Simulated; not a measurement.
# Y2Si4Cs4, PBE: a self-consistent calculation at fixed positions

Program: an electronic-structure code (development build), plane waves with its own PAW datasets. The cell is disordered. It was generated, and needn't be a real material.

## Input

Lengths are in Å, energies in eV and positions fractional. Keys for the starting density, mixing and convergence are left out.

```yaml
crystal:
  lattice:
    - [6.874552, 0.808537, -0.030037]
    - [-0.582324, 7.084493, 0.408835]
    - [-0.692368, 0.359803, 6.833681]
  atoms:
    - { symbol: "Y", position: [0.310717, 0.536349, 0.498625] }
    - { symbol: "Y", position: [0.7321, 0.92074, 0.148069] }
    - { symbol: Si, position: [0.144142, 0.450818, 0.847368] }
    - { symbol: Si, position: [0.386408, 0.227333, 0.836365] }
    - { symbol: Si, position: [0.555338, 0.630933, 0.906283] }
    - { symbol: Si, position: [0.985124, 0.7998, 0.491563] }
    - { symbol: Cs, position: [0.894714, 0.4387, 0.190711] }
    - { symbol: Cs, position: [0.343381, 0.052419, 0.41747] }
    - { symbol: Cs, position: [0.175983, 0.860334, 0.932816] }
    - { symbol: Cs, position: [0.790488, 0.236244, 0.700814] }
kpoints:
  mp_grid: { grid: [3, 3, 3], shift: [0.0, 0.5, 0.5] }
magnetization:
  spin_polarized: false
scf:
  occupations: { method: gaussian, width: 0.1202 }
  lower_state_search: "off"
hamiltonian:
  pseudopotentials: { kind: paw }
  xc: pbe
basis:
  ecutwfc: 420
```

## Result

- Free energy: -32916.1560 eV per cell, -3291.6156 eV per atom (its zero depends on the PAW datasets)
- Energy extrapolated to zero smearing: -32916.1247 eV per cell
- Valence electrons: 74
- k-points at the start of the run: 14
- Spin: not polarised

Electrons near each atom are the smooth valence density's integral over a sphere (radii in Å: Y 1.40, Si 1.40, Cs 1.40). The spheres may overlap, only waves up to 11 Å⁻¹ are summed, and the values aren't ionic charges.

| Atom | Electrons |
|---|---|
| Y 1 | 8.90 |
| Y 2 | 8.83 |
| Si 3 | 3.30 |
| Si 4 | 3.24 |
| Si 5 | 2.94 |
| Si 6 | 3.09 |
| Cs 7 | 6.75 |
| Cs 8 | 6.73 |
| Cs 9 | 6.77 |
| Cs 10 | 6.75 |

Long-wave Fourier components of the smooth valence density, as its integral over the cell times exp(-iG·r), in electrons:

| h k l | d, Å | Re | Im |
|---|---|---|---|
| 0 1 0 | 7.063 | 0.52 | 1.41 |
| 1 0 0 | 6.881 | 1.97 | -3.70 |
| 0 0 1 | 6.794 | -0.02 | -0.74 |
| 0 1 1 | 5.224 | 10.9 | 0.27 |
| 1 0 -1 | 5.105 | -2.91 | 11.1 |
| 1 1 0 | 5.048 | 1.26 | 5.61 |
| 1 -1 0 | 4.817 | -6.45 | 3.60 |
| 0 1 -1 | 4.624 | -0.72 | 7.93 |
| 1 0 1 | 4.603 | 10.1 | 7.72 |
| 1 -1 -1 | 4.253 | -0.81 | -0.01 |
| 1 1 1 | 4.074 | -3.31 | 6.74 |
| 1 1 -1 | 4.031 | -2.37 | -15.5 |
| 1 -1 1 | 3.671 | 1.50 | -2.35 |
| 0 2 0 | 3.532 | 8.37 | 5.78 |

This state isn't known to be the ground state.
